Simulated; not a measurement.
# K2Ag2Ho2S6, RPBE: a self-consistent calculation at fixed positions

Program: an electronic-structure code (development build), plane waves with its own PAW datasets. The cell is a known structure type with other elements put in, then strained and with its atoms displaced. It was generated, and needn't be a real material.

## Input

Lengths are in Å, energies in eV and positions fractional. Keys for the starting density, mixing and convergence are left out.

```yaml
crystal:
  lattice:
    - [3.970542, 0.014243, -0.015182]
    - [1.960718, -6.886512, -0.004672]
    - [0.038997, 0.00435, -10.429388]
  atoms:
    - { symbol: K, position: [0.768501, 0.520544, 0.754934] }
    - { symbol: K, position: [0.26983, 0.488142, 0.260734] }
    - { symbol: Ag, position: [0.456055, 0.118143, 0.757698] }
    - { symbol: Ag, position: [0.539134, 0.898744, 0.249212] }
    - { symbol: Ho, position: [0.932799, 0.995928, 0.000372] }
    - { symbol: Ho, position: [0.972321, 0.050444, 0.494777] }
    - { symbol: S, position: [0.040156, 0.90017, 0.752732] }
    - { symbol: S, position: [0.927032, 0.109552, 0.263925] }
    - { symbol: S, position: [0.383019, 0.255728, 0.963779] }
    - { symbol: S, position: [0.667103, 0.752669, 0.472124] }
    - { symbol: S, position: [0.592431, 0.756271, 0.047464] }
    - { symbol: S, position: [0.381754, 0.260886, 0.556045] }
kpoints:
  mp_grid: { grid: [5, 3, 2], shift: [0.5, 0.0, 0.5] }
magnetization:
  spin_polarized: false
scf:
  occupations: { method: fermi_dirac }
  lower_state_search: "off"
hamiltonian:
  pseudopotentials: { kind: paw }
  xc: rpbe
basis:
  ecutwfc: 420
```

## Result

- Free energy: -46382.7819 eV per cell, -3865.2318 eV per atom (its zero depends on the PAW datasets)
- Energy extrapolated to zero smearing: -46382.1360 eV per cell
- Valence electrons: 134
- k-points at the start of the run: 15
- Spin: not polarised

Electrons near each atom are the smooth valence density's integral over a sphere (radii in Å: K 1.40, Ag 1.40, Ho 1.40, S 1.32). The spheres may overlap, only waves up to 11 Å⁻¹ are summed, and the values aren't ionic charges.

| Atom | Electrons |
|---|---|
| K 1 | 7.83 |
| K 2 | 7.83 |
| Ag 3 | 18.34 |
| Ag 4 | 18.27 |
| Ho 5 | 19.08 |
| Ho 6 | 19.10 |
| S 7 | 5.37 |
| S 8 | 5.49 |
| S 9 | 5.41 |
| S 10 | 5.23 |
| S 11 | 5.45 |
| S 12 | 5.51 |

Long-wave Fourier components of the smooth valence density, as its integral over the cell times exp(-iG·r), in electrons:

| h k l | d, Å | Re | Im |
|---|---|---|---|
| 0 0 1 | 10.429 | 0.31 | -0.10 |
| 0 1 0 | 6.894 | 56.2 | -6.60 |
| 0 1 -1 | 5.753 | -16.9 | 7.39 |
| 0 1 1 | 5.749 | 20.5 | 3.87 |
| 0 0 2 | 5.215 | -4.57 | 2.89 |
| 0 1 -2 | 4.160 | 12.6 | -4.57 |
| 0 1 2 | 4.157 | 16.3 | -1.82 |
| 1 0 0 | 3.823 | -2.15 | 9.70 |
| 1 1 0 | 3.808 | -1.21 | 7.19 |
| 1 0 1 | 3.598 | -2.54 | 3.63 |
| 1 1 1 | 3.585 | -6.39 | 5.44 |
| 1 0 -1 | 3.580 | -3.75 | 1.72 |
| 1 1 -1 | 3.569 | 3.56 | 9.48 |
| 0 0 3 | 3.476 | -0.66 | -0.86 |

This state isn't known to be the ground state.
